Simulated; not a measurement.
# TaF3, r2SCAN: a self-consistent calculation at fixed positions

Program: an electronic-structure code (development build), plane waves with its own PAW datasets. The cell is strained, with displaced atoms. It was generated, and needn't be a real material.

## Input

Lengths are in Å, energies in eV and positions fractional. Keys for the starting density, mixing and convergence are left out.

```yaml
crystal:
  lattice:
    - [3.85615, -0.005569, -0.05308]
    - [-0.005569, 3.894709, 0.020585]
    - [-0.05308, 0.020585, 3.88774]
  atoms:
    - { symbol: Ta, position: [0.001152, 0.991874, 0.000391] }
    - { symbol: F, position: [0.511952, 0.011856, 0.005889] }
    - { symbol: F, position: [0.03927, 0.514231, 0.966165] }
    - { symbol: F, position: [0.988883, 0.984622, 0.487196] }
kpoints:
  mp_grid: { grid: [5, 5, 5], shift: [0.0, 0.5, 0.0] }
magnetization:
  spin_polarized: false
scf:
  occupations: { method: methfessel_paxton, width: 0.0138 }
  lower_state_search: "off"
hamiltonian:
  pseudopotentials: { kind: paw }
  xc: r2scan
basis:
  ecutwfc: 500
```

## Result

- Free energy: -12374.2484 eV per cell, -3093.5621 eV per atom (its zero depends on the PAW datasets)
- Energy extrapolated to zero smearing: -12374.2484 eV per cell
- Valence electrons: 34
- k-points at the start of the run: 63
- Spin: not polarised

Electrons near each atom are the smooth valence density's integral over a sphere (radii in Å: Ta 1.40, F 0.96). The spheres may overlap, only waves up to 11 Å⁻¹ are summed, and the values aren't ionic charges.

| Atom | Electrons |
|---|---|
| Ta 1 | 12.35 |
| F 2 | 6.89 |
| F 3 | 6.88 |
| F 4 | 6.88 |

Long-wave Fourier components of the smooth valence density, as its integral over the cell times exp(-iG·r), in electrons:

| h k l | d, Å | Re | Im |
|---|---|---|---|
| 0 1 0 | 3.894 | 14.4 | 1.10 |
| 0 0 1 | 3.886 | 14.3 | 0.56 |
| 1 0 0 | 3.855 | 14.2 | -0.67 |
| 1 0 -1 | 2.775 | 0.31 | -2.10 |
| 0 1 1 | 2.766 | 0.90 | -1.86 |
| 1 -1 0 | 2.743 | 0.83 | 0.33 |
| 0 1 -1 | 2.737 | 0.95 | 1.60 |
| 1 1 0 | 2.736 | 1.00 | 3.63 |
| 1 0 1 | 2.700 | 0.74 | -0.43 |
| 1 -1 -1 | 2.270 | -8.67 | 1.70 |
| 1 1 -1 | 2.250 | -8.30 | 2.68 |
| 1 1 1 | 2.225 | -8.71 | 0.48 |
| 1 -1 1 | 2.213 | -8.92 | -0.59 |
| 0 2 0 | 1.947 | 14.9 | -0.20 |

This state isn't known to be the ground state.
